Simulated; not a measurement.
# PbBr2, r2SCAN: a self-consistent calculation at fixed positions

Program: an electronic-structure code (development build), plane waves with its own PAW datasets. The cell is a known structure type with other elements put in, at an estimated volume. It was generated, and needn't be a real material.

## Input

Lengths are in Å, energies in eV and positions fractional. Keys for the starting density, mixing and convergence are left out.

```yaml
crystal:
  lattice:
    - [2.000521, 3.465, 0.0]
    - [-2.000521, 3.465, 0.0]
    - [0.0, 0.0, 6.577985]
  atoms:
    - { symbol: Pb, position: [0.0, 0.0, 0.0] }
    - { symbol: Br, position: [0.33333, 0.33334, 0.25] }
    - { symbol: Br, position: [0.66667, 0.66666, 0.75] }
kpoints:
  mp_grid: { grid: [5, 5, 3], shift: [0.0, 0.0, 0.5] }
magnetization:
  spin_polarized: false
scf:
  occupations: { method: fermi_dirac, width: 0.022 }
  lower_state_search: "off"
hamiltonian:
  pseudopotentials: { kind: paw }
  xc: r2scan
basis:
  ecutwfc: 500
```

## Result

- Free energy: -17509.0208 eV per cell, -5836.3403 eV per atom (its zero depends on the PAW datasets)
- Energy extrapolated to zero smearing: -17509.0208 eV per cell
- Valence electrons: 28
- k-points at the start of the run: 12
- Spin: not polarised

Electrons near each atom are the smooth valence density's integral over a sphere (radii in Å: Pb 1.40, Br 1.40). The spheres may overlap, only waves up to 11 Å⁻¹ are summed, and the values aren't ionic charges.

| Atom | Electrons |
|---|---|
| Pb 1 | 11.99 |
| Br 2 | 6.16 |
| Br 3 | 6.16 |

Long-wave Fourier components of the smooth valence density, as the integral over the cell of the density times exp(-iG·r), in electrons:

| h k l | d, Å | Re | Im |
|---|---|---|---|
| 0 0 1 | 6.578 | 11.8 | 0.00 |
| 0 1 0 | 3.465 | 4.88 | 0.00 |
| 1 1 0 | 3.465 | 4.88 | 0.00 |
| 1 0 0 | 3.465 | 4.88 | 0.00 |
| 0 0 2 | 3.289 | 1.46 | 0.00 |
| 0 1 1 | 3.066 | 2.43 | 0.00 |
| 0 1 -1 | 3.066 | 12.8 | 0.00 |
| 1 0 1 | 3.066 | 2.43 | 0.00 |
| 1 0 -1 | 3.066 | 12.8 | 0.00 |
| 1 1 1 | 3.066 | 12.8 | 0.00 |
| 1 1 -1 | 3.066 | 2.43 | 0.00 |
| 0 1 2 | 2.385 | 7.25 | 0.00 |
| 0 1 -2 | 2.385 | 7.50 | 0.00 |
| 1 0 2 | 2.385 | 7.25 | 0.00 |

This state isn't known to be the ground state.
